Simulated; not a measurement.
# Cr2Cu2O8, r2SCAN: a self-consistent calculation at fixed positions

Program: an electronic-structure code (development build), plane waves with its own PAW datasets. The cell is a known structure type with other elements put in, at an estimated volume. It was generated, and needn't be a real material.

## Input

Lengths are in Å, energies in eV and positions fractional. Keys for the starting density, mixing and convergence are left out.

```yaml
crystal:
  lattice:
    - [-3.12628874, 3.12628874, 2.78523937]
    - [3.12628874, -3.12628874, 2.78523937]
    - [3.12628874, 3.12628874, -2.78523937]
  atoms:
    - { symbol: Cr, position: [0.0, 0.0, 0.0] }
    - { symbol: Cr, position: [0.75, 0.25, 0.5] }
    - { symbol: Cu, position: [0.5, 0.5, 0.0] }
    - { symbol: Cu, position: [0.25, 0.75, 0.5] }
    - { symbol: O, position: [0.54, 0.34, 0.2] }
    - { symbol: O, position: [0.09, 0.39, 0.3] }
    - { symbol: O, position: [0.14, 0.34, 0.8] }
    - { symbol: O, position: [0.09, 0.79, 0.7] }
    - { symbol: O, position: [0.21, 0.91, 0.3] }
    - { symbol: O, position: [0.66, 0.46, 0.8] }
    - { symbol: O, position: [0.61, 0.91, 0.7] }
    - { symbol: O, position: [0.66, 0.86, 0.2] }
kpoints:
  mp_grid: { grid: [4, 4, 4], shift: [0.5, 0.5, 0.5] }
magnetization:
  spin_polarized: false
scf:
  occupations: { method: fermi_dirac }
  lower_state_search: "off"
hamiltonian:
  pseudopotentials: { kind: paw }
  xc: r2scan
basis:
  ecutwfc: 500
```

## Result

- Free energy: -24553.5314 eV per cell, -2046.1276 eV per atom (its zero depends on the PAW datasets)
- Energy extrapolated to zero smearing: -24553.4110 eV per cell
- Valence electrons: 114
- k-points at the start of the run: 11
- Spin: not polarised

Electrons near each atom are the smooth valence density's integral over a sphere (radii in Å: Cr 1.40, Cu 1.40, O 0.95). The spheres may overlap, only waves up to 11 Å⁻¹ are summed, and the values aren't ionic charges.

| Atom | Electrons |
|---|---|
| Cr 1 | 13.82 |
| Cr 2 | 13.82 |
| Cu 3 | 24.06 |
| Cu 4 | 24.06 |
| O 5 | 5.91 |
| O 6 | 5.91 |
| O 7 | 5.91 |
| O 8 | 5.91 |
| O 9 | 5.91 |
| O 10 | 5.91 |
| O 11 | 5.91 |
| O 12 | 5.91 |

Long-wave Fourier components of the smooth valence density, as its integral over the cell times exp(-iG·r), in electrons:

| h k l | d, Å | Re | Im |
|---|---|---|---|
| 1 0 -1 | 4.159 | -6.40 | 6.40 |
| 0 1 0 | 4.159 | -6.40 | 6.40 |
| 0 1 -1 | 4.159 | -6.40 | -6.40 |
| 1 0 0 | 4.159 | -6.40 | -6.40 |
| 1 -1 1 | 3.126 | 51.1 | 0.00 |
| 1 -1 -1 | 3.126 | 51.1 | 0.00 |
| 2 -1 -1 | 2.499 | -10.2 | -10.2 |
| 0 1 1 | 2.499 | -10.2 | -10.2 |
| 0 1 -2 | 2.499 | -10.2 | 10.2 |
| 1 0 1 | 2.499 | -10.2 | 10.2 |
| 1 0 -2 | 2.499 | -10.2 | -10.2 |
| 1 -2 0 | 2.499 | -10.2 | 10.2 |
| 1 -2 1 | 2.499 | -10.2 | -10.2 |
| 2 -1 0 | 2.499 | -10.2 | 10.2 |

This state isn't known to be the ground state.
